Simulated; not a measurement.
# La2Ge4Si2Li, a composed functional: a self-consistent calculation at fixed positions

Program: an electronic-structure code (development build), plane waves with its own PAW datasets. The cell is strained, with displaced atoms. It was generated, and needn't be a real material.

## Input

Lengths are in Å, energies in eV and positions fractional. Keys for the starting density, mixing and convergence are left out.

```yaml
crystal:
  lattice:
    - [4.123739, -0.055237, -0.121426]
    - [2.202202, -11.03716, 0.326219]
    - [0.127992, 0.160537, -4.397177]
  atoms:
    - { symbol: La, position: [0.150566, 0.68279, 0.026766] }
    - { symbol: La, position: [0.82608, 0.333569, 0.858446] }
    - { symbol: Ge, position: [0.103922, 0.8825, 0.473076] }
    - { symbol: Ge, position: [0.965704, 0.121733, 0.396982] }
    - { symbol: Ge, position: [0.421053, 0.101179, 0.986645] }
    - { symbol: Ge, position: [0.605609, 0.880246, 0.987579] }
    - { symbol: Si, position: [0.2325, 0.436986, 0.564388] }
    - { symbol: Si, position: [0.741263, 0.567686, 0.489005] }
    - { symbol: Li, position: [0.976404, 0.997948, 0.027054] }
kpoints:
  mp_grid: { grid: [5, 2, 4], shift: [0.5, 0.5, 0.0] }
magnetization:
  spin_polarized: false
scf:
  occupations: { method: cold, width: 0.1261 }
  lower_state_search: "off"
hamiltonian:
  pseudopotentials: { kind: paw }
  xc:
    exchange: { pbe: { weight: 1.0, kappa: 1.122, mu: 0.2272 } }
    correlation: pbesol
basis:
  ecutwfc: 420
```

## Result

- Free energy: -31269.5245 eV per cell, -3474.3916 eV per atom (its zero depends on the PAW datasets)
- Energy extrapolated to zero smearing: -31269.5252 eV per cell
- Valence electrons: 89
- k-points at the start of the run: 20
- Spin: not polarised

Electrons near each atom are the smooth valence density's integral over a sphere (radii in Å: La 1.40, Ge 1.40, Si 1.40, Li 1.40). The spheres may overlap, only waves up to 11 Å⁻¹ are summed, and the values aren't ionic charges.

| Atom | Electrons |
|---|---|
| La 1 | 8.27 |
| La 2 | 8.31 |
| Ge 3 | 12.85 |
| Ge 4 | 12.98 |
| Ge 5 | 13.02 |
| Ge 6 | 13.03 |
| Si 7 | 3.46 |
| Si 8 | 3.27 |
| Li 9 | 3.88 |

Long-wave Fourier components of the smooth valence density, as its integral over the cell times exp(-iG·r), in electrons:

| h k l | d, Å | Re | Im |
|---|---|---|---|
| 0 1 0 | 10.985 | 27.5 | 1.56 |
| 0 2 0 | 5.492 | 3.27 | 1.34 |
| 0 0 1 | 4.383 | 11.0 | -2.62 |
| 0 1 -1 | 4.177 | 1.91 | 10.0 |
| 1 1 0 | 4.068 | 5.12 | -3.92 |
| 1 0 0 | 4.025 | 9.75 | -1.97 |
| 0 1 1 | 3.973 | 5.82 | -5.90 |
| 0 3 0 | 3.662 | -12.5 | -2.89 |
| 1 2 0 | 3.635 | -10.6 | -2.10 |
| 0 2 -1 | 3.554 | 6.78 | -0.76 |
| 1 -1 0 | 3.545 | -5.15 | -1.63 |
| 0 2 1 | 3.310 | -10.5 | -3.57 |
| 1 0 1 | 3.077 | -28.8 | -2.89 |
| 1 1 1 | 3.052 | -29.4 | -1.87 |

This state isn't known to be the ground state.
